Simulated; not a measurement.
# CuMnF2, PBE0: a self-consistent calculation at fixed positions

Program: an electronic-structure code (development build), plane waves with its own PAW datasets. The cell is a known structure type with other elements put in, at an estimated volume. It was generated, and needn't be a real material.

## Input

Lengths are in Å, energies in eV and positions fractional. Keys for the starting density, mixing and convergence are left out.

```yaml
crystal:
  lattice:
    - [0.0, 3.01678886, 0.0]
    - [2.89230948, -1.50839443, 0.0]
    - [1.55516333, 0.0, -5.97034463]
  atoms:
    - { symbol: Cu, position: [0.5, 0.0, 0.5], spin: 1.0 }
    - { symbol: Mn, position: [0.0, 0.0, 0.0], spin: 4.5 }
    - { symbol: F, position: [0.416, 0.832, 0.857] }
    - { symbol: F, position: [0.584, 0.168, 0.143] }
kpoints:
  mp_grid: { grid: [4, 4, 2], shift: [0, 0, 0] }
magnetization:
  spin_polarized: true
scf:
  occupations: { method: fermi_dirac }
hamiltonian:
  pseudopotentials: { kind: paw }
  xc: pbe0
basis:
  ecutwfc: 420
```

## Result

The hybrid ran on the mesh above. Its free energy and density were then corrected to a 7×6×3 mesh, by adding the change that a PBE run showed between the two meshes.

- Free energy: -12138.1607 eV per cell, -3034.5402 eV per atom (its zero depends on the PAW datasets)
- Valence electrons: 48
- k-points at the start of the run: 14
- Spin: collinear
- Total spin moment of the cell: about 4.8 μB

Electrons near each atom are the smooth valence density's integral over a sphere (radii in Å: Cu 1.40, Mn 1.40, F 0.96). The spheres may overlap, only waves up to 11 Å⁻¹ are summed, and the values aren't ionic charges. The spin moments are the program's own, from other spheres that don't overlap.

| Atom | Electrons | Spin moment, μB |
|---|---|---|
| Cu 1 | 18.22 | 0.01 |
| Mn 2 | 15.16 | 3.92 |
| F 3 | 6.90 | 0.10 |
| F 4 | 6.90 | 0.10 |

Long-wave Fourier components of the smooth valence density, as its integral over the cell times exp(-iG·r), in electrons:

| h k l | d, Å | Re | Im |
|---|---|---|---|
| 0 0 1 | 5.970 | 3.77 | 0.00 |
| 0 0 2 | 2.985 | 22.6 | 0.00 |
| 0 1 1 | 2.822 | -8.17 | 0.00 |
| 0 1 0 | 2.799 | 29.3 | 0.00 |
| 1 0 0 | 2.656 | -13.0 | 0.00 |
| 1 -1 0 | 2.656 | -13.0 | 0.00 |
| 1 0 1 | 2.542 | 21.3 | 0.00 |
| 1 -1 -1 | 2.542 | 21.3 | 0.00 |
| 0 1 2 | 2.360 | 12.7 | 0.00 |
| 1 0 -1 | 2.325 | 12.9 | 0.00 |
| 1 -1 1 | 2.325 | 12.9 | 0.00 |
| 0 1 -1 | 2.320 | 5.18 | 0.00 |
| 1 0 2 | 2.114 | 1.89 | 0.00 |
| 1 -1 -2 | 2.114 | 1.89 | 0.00 |

This state isn't known to be the ground state.
